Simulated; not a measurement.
# Cd2H4O4, PBE: a self-consistent calculation at fixed positions

Program: an electronic-structure code (development build), plane waves with its own PAW datasets. The cell is strained, with displaced atoms. It was generated, and needn't be a real material.

## Input

Lengths are in Å, energies in eV and positions fractional. Keys for the starting density, mixing and convergence are left out.

```yaml
crystal:
  lattice:
    - [-0.042499, 0.063012, 3.551453]
    - [5.6524, 0.003415, 0.079258]
    - [2.808033, 5.322384, 1.91009]
  atoms:
    - { symbol: Cd, position: [0.836763, 0.849486, 0.310093] }
    - { symbol: Cd, position: [0.15069, 0.148186, 0.703881] }
    - { symbol: H, position: [0.164209, 0.676499, 0.671905] }
    - { symbol: H, position: [0.839206, 0.34285, 0.320488] }
    - { symbol: H, position: [0.833995, 0.507734, 0.995215] }
    - { symbol: O, position: [0.498997, 0.110564, 0.008565] }
    - { symbol: O, position: [0.210306, 0.595509, 0.558518] }
    - { symbol: O, position: [0.776316, 0.15665, 0.433839] }
    - { symbol: H, position: [0.24884, 0.668414, 0.001022] }
    - { symbol: O, position: [0.947464, 0.68428, 0.997642] }
kpoints:
  mp_grid: { grid: [5, 4, 4], shift: [0.0, 0.5, 0.5] }
magnetization:
  spin_polarized: false
scf:
  occupations: { method: fermi_dirac }
  lower_state_search: "off"
hamiltonian:
  pseudopotentials: { kind: paw }
  xc: pbe
basis:
  ecutwfc: 420
```

## Result

- Free energy: -18840.0019 eV per cell, -1884.0002 eV per atom (its zero depends on the PAW datasets)
- Energy extrapolated to zero smearing: -18839.9971 eV per cell
- Valence electrons: 68
- k-points at the start of the run: 40
- Spin: not polarised

Electrons near each atom are the smooth valence density's integral over a sphere (radii in Å: Cd 1.40, H 0.66, O 0.95). The spheres may overlap, only waves up to 11 Å⁻¹ are summed, and the values aren't ionic charges.

| Atom | Electrons |
|---|---|
| Cd 1 | 18.65 |
| Cd 2 | 18.60 |
| H 3 | 1.03 |
| H 4 | 1.13 |
| H 5 | 0.78 |
| O 6 | 5.45 |
| O 7 | 5.79 |
| O 8 | 5.83 |
| H 9 | 0.79 |
| O 10 | 5.82 |

Long-wave Fourier components of the smooth valence density, as its integral over the cell times exp(-iG·r), in electrons:

| h k l | d, Å | Re | Im |
|---|---|---|---|
| 0 0 1 | 5.287 | -9.65 | 0.02 |
| 0 1 1 | 4.988 | 17.8 | -0.58 |
| 0 1 0 | 4.982 | 18.9 | 0.65 |
| 1 0 1 | 3.402 | 19.9 | 1.82 |
| 1 0 0 | 3.330 | 18.3 | 2.14 |
| 1 1 1 | 3.009 | 13.6 | -0.41 |
| 1 -1 0 | 3.004 | 14.7 | -0.76 |
| 0 1 2 | 2.993 | -20.9 | 7.01 |
| 0 1 -1 | 2.989 | -19.9 | 3.92 |
| 0 2 1 | 2.826 | 24.6 | 0.17 |
| 1 1 2 | 2.651 | -7.86 | 11.9 |
| 1 -1 1 | 2.645 | -4.81 | -11.6 |
| 0 0 2 | 2.643 | -5.04 | 1.67 |
| 1 1 0 | 2.581 | -8.55 | 10.4 |

This state isn't known to be the ground state.
